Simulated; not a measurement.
# Zn13Co, PBE: a self-consistent calculation at fixed positions

Program: an electronic-structure code (development build), plane waves with its own PAW datasets. The cell is strained, with displaced atoms. It was generated, and needn't be a real material.

## Input

Lengths are in Å, energies in eV and positions fractional. Keys for the starting density, mixing and convergence are left out.

```yaml
crystal:
  lattice:
    - [3.55227, 3.7067, 3.927525]
    - [3.570912, -3.727167, 3.929726]
    - [2.93493, -0.006227, -3.955748]
  atoms:
    - { symbol: Zn, position: [0.375389, 0.778787, 0.326207] }
    - { symbol: Zn, position: [0.234539, 0.597952, 0.691034] }
    - { symbol: Zn, position: [0.633647, 0.213568, 0.68361] }
    - { symbol: Zn, position: [0.781134, 0.375965, 0.329975] }
    - { symbol: Co, position: [0.006469, 0.987219, 0.48799] }
    - { symbol: Zn, position: [0.351698, 0.999519, 0.774027] }
    - { symbol: Zn, position: [0.998405, 0.663568, 0.223728] }
    - { symbol: Zn, position: [0.6628, 0.001143, 0.201379] }
    - { symbol: Zn, position: [0.006796, 0.35367, 0.790116] }
    - { symbol: Zn, position: [0.221007, 0.207087, 0.339387] }
    - { symbol: Zn, position: [0.788223, 0.77351, 0.635119] }
    - { symbol: Zn, position: [0.591201, 0.613152, 0.892143] }
    - { symbol: Zn, position: [0.401239, 0.397877, 0.063834] }
    - { symbol: Zn, position: [0.989251, 0.990117, 0.987833] }
kpoints:
  mp_grid: { grid: [3, 3, 4], shift: [0.0, 0.0, 0.0] }
magnetization:
  spin_polarized: false
scf:
  occupations: { method: fermi_dirac }
  lower_state_search: "off"
hamiltonian:
  pseudopotentials: { kind: paw }
  xc: pbe
basis:
  ecutwfc: 420
```

## Result

- Free energy: -48273.3641 eV per cell, -3448.0974 eV per atom (its zero depends on the PAW datasets)
- Energy extrapolated to zero smearing: -48273.3150 eV per cell
- Valence electrons: 173
- k-points at the start of the run: 19
- Spin: not polarised

Electrons near each atom are the smooth valence density's integral over a sphere (radii in Å: Zn 1.40, Co 1.39). The spheres may overlap, only waves up to 11 Å⁻¹ are summed, and the values aren't ionic charges.

| Atom | Electrons |
|---|---|
| Zn 1 | 11.44 |
| Zn 2 | 11.51 |
| Zn 3 | 11.46 |
| Zn 4 | 11.40 |
| Co 5 | 17.14 |
| Zn 6 | 11.53 |
| Zn 7 | 11.59 |
| Zn 8 | 11.57 |
| Zn 9 | 11.47 |
| Zn 10 | 11.44 |
| Zn 11 | 11.55 |
| Zn 12 | 11.60 |
| Zn 13 | 11.66 |
| Zn 14 | 11.62 |

Long-wave Fourier components of the smooth valence density, as its integral over the cell times exp(-iG·r), in electrons:

| h k l | d, Å | Re | Im |
|---|---|---|---|
| 0 1 0 | 6.061 | 11.4 | 2.16 |
| 1 0 0 | 6.036 | 10.9 | -0.01 |
| 1 1 0 | 5.201 | 11.8 | 3.01 |
| 0 0 1 | 4.831 | -8.27 | 2.11 |
| 1 0 -1 | 4.005 | -14.6 | 3.17 |
| 0 1 -1 | 4.000 | -13.4 | 2.10 |
| 1 1 -1 | 3.943 | -7.84 | 4.92 |
| 1 -1 0 | 3.717 | 10.1 | 0.52 |
| 0 1 1 | 3.589 | -12.6 | -6.25 |
| 1 0 1 | 3.575 | -13.9 | -4.24 |
| 1 1 1 | 3.239 | 1.33 | 2.59 |
| 1 2 0 | 3.148 | 1.86 | 1.62 |
| 2 1 0 | 3.137 | -1.82 | 3.53 |
| 0 2 0 | 3.030 | 7.45 | 1.32 |

This state isn't known to be the ground state.
